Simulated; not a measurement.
# CrCl2, a composed functional: a self-consistent calculation at fixed positions

Program: an electronic-structure code (development build), plane waves with its own PAW datasets. The cell is a known structure type with other elements put in, at an estimated volume. It was generated, and needn't be a real material.

## Input

Lengths are in Å, energies in eV and positions fractional. Keys for the starting density, mixing and convergence are left out.

```yaml
crystal:
  lattice:
    - [1.79973663, 3.11723336, 0.0]
    - [-1.79973663, 3.11723336, 0.0]
    - [0.0, 0.0, 5.75815151]
  atoms:
    - { symbol: Cr, position: [0.0, 0.0, 0.0] }
    - { symbol: Cl, position: [0.33333, 0.33334, 0.2393] }
    - { symbol: Cl, position: [0.66667, 0.66666, 0.7607] }
kpoints:
  mp_grid: { grid: [6, 6, 3], shift: [0.0, 0.0, 0.0] }
magnetization:
  spin_polarized: false
scf:
  occupations: { method: gaussian, width: 0.0168 }
  lower_state_search: "off"
hamiltonian:
  pseudopotentials: { kind: paw }
  xc: { exchange: r2scan, correlation: pbesol }
basis:
  ecutwfc: 500
```

## Result

- Free energy: -5561.3525 eV per cell, -1853.7842 eV per atom (its zero depends on the PAW datasets)
- Energy extrapolated to zero smearing: -5561.3525 eV per cell
- Valence electrons: 28
- k-points at the start of the run: 17
- Spin: not polarised

Electrons near each atom are the smooth valence density's integral over a sphere (radii in Å: Cr 1.40, Cl 1.28). The spheres may overlap, only waves up to 11 Å⁻¹ are summed, and the values aren't ionic charges.

| Atom | Electrons |
|---|---|
| Cr 1 | 13.02 |
| Cl 2 | 6.28 |
| Cl 3 | 6.28 |

Long-wave Fourier components of the smooth valence density, as the integral over the cell of the density times exp(-iG·r), in electrons:

| h k l | d, Å | Re | Im |
|---|---|---|---|
| 0 0 1 | 5.758 | 13.0 | 0.00 |
| 0 1 0 | 3.117 | 5.82 | 0.00 |
| 1 0 0 | 3.117 | 5.82 | 0.00 |
| 1 1 0 | 3.117 | 5.82 | 0.00 |
| 0 0 2 | 2.879 | 2.65 | 0.00 |
| 0 1 1 | 2.741 | 3.33 | 0.00 |
| 0 1 -1 | 2.741 | 13.8 | 0.00 |
| 1 0 1 | 2.741 | 3.33 | 0.00 |
| 1 0 -1 | 2.741 | 13.8 | 0.00 |
| 1 1 1 | 2.741 | 13.8 | 0.00 |
| 1 1 -1 | 2.741 | 3.33 | 0.00 |
| 0 1 2 | 2.115 | 8.37 | 0.00 |
| 0 1 -2 | 2.115 | 9.19 | 0.00 |
| 1 0 2 | 2.115 | 8.37 | 0.00 |

This state isn't known to be the ground state. Spin polarisation was switched off, and a magnetic state may lie much lower.
